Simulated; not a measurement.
# Br6NaTl2Rh, r2SCAN: a self-consistent calculation at fixed positions

Program: an electronic-structure code (development build), plane waves with its own PAW datasets. The cell is a known structure type with other elements put in, then strained and with its atoms displaced. It was generated, and needn't be a real material.

## Input

Lengths are in Å, energies in eV and positions fractional. Keys for the starting density, mixing and convergence are left out.

```yaml
crystal:
  lattice:
    - [-0.046164, 5.118076, 5.253323]
    - [5.141155, -0.119481, 5.32664]
    - [4.987844, 5.038082, 0.033831]
  atoms:
    - { symbol: Br, position: [0.746689, 0.248587, 0.248102] }
    - { symbol: Br, position: [0.219182, 0.781709, 0.240564] }
    - { symbol: Br, position: [0.238384, 0.747932, 0.772049] }
    - { symbol: Br, position: [0.766313, 0.240245, 0.772812] }
    - { symbol: Br, position: [0.260605, 0.225814, 0.75987] }
    - { symbol: Br, position: [0.754155, 0.762986, 0.230026] }
    - { symbol: Na, position: [0.48192, 0.514788, 0.505713] }
    - { symbol: Tl, position: [0.216714, 0.281572, 0.260521] }
    - { symbol: Tl, position: [0.743302, 0.725771, 0.742427] }
    - { symbol: Rh, position: [0.985771, 0.022365, 0.973636] }
kpoints:
  mp_grid: { grid: [3, 3, 3], shift: [0.0, 0.5, 0.0] }
magnetization:
  spin_polarized: false
scf:
  occupations: { method: gaussian, width: 0.0313 }
  lower_state_search: "off"
hamiltonian:
  pseudopotentials: { kind: paw }
  xc: r2scan
basis:
  ecutwfc: 500
```

## Result

- Free energy: -47586.3993 eV per cell, -4758.6399 eV per atom (its zero depends on the PAW datasets)
- Energy extrapolated to zero smearing: -47586.3993 eV per cell
- Valence electrons: 94
- k-points at the start of the run: 14
- Spin: not polarised

Electrons near each atom are the smooth valence density's integral over a sphere (radii in Å: Br 1.40, Na 1.40, Tl 1.40, Rh 1.40). The spheres may overlap, only waves up to 11 Å⁻¹ are summed, and the values aren't ionic charges.

| Atom | Electrons |
|---|---|
| Br 1 | 6.12 |
| Br 2 | 6.13 |
| Br 3 | 6.17 |
| Br 4 | 6.42 |
| Br 5 | 6.11 |
| Br 6 | 6.10 |
| Na 7 | 8.45 |
| Tl 8 | 11.09 |
| Tl 9 | 11.09 |
| Rh 10 | 16.40 |

Long-wave Fourier components of the smooth valence density, as its integral over the cell times exp(-iG·r), in electrons:

| h k l | d, Å | Re | Im |
|---|---|---|---|
| 0 1 0 | 6.098 | 5.76 | -1.25 |
| 1 0 0 | 5.985 | 10.3 | 0.69 |
| 1 1 1 | 5.909 | 11.7 | 1.94 |
| 0 0 1 | 5.857 | 8.35 | 2.57 |
| 1 1 0 | 5.272 | 12.5 | -2.17 |
| 1 0 1 | 5.135 | 12.0 | 1.52 |
| 0 1 1 | 5.084 | 12.5 | 0.08 |
| 1 2 1 | 3.698 | 27.1 | -1.51 |
| 0 1 -1 | 3.691 | 27.6 | -3.60 |
| 1 -1 0 | 3.685 | 27.0 | 4.89 |
| 2 1 1 | 3.666 | 27.5 | 7.44 |
| 1 0 -1 | 3.623 | 27.5 | 2.72 |
| 1 1 2 | 3.545 | 26.9 | 5.97 |
| 1 2 0 | 3.197 | 7.22 | -1.44 |

This state isn't known to be the ground state.
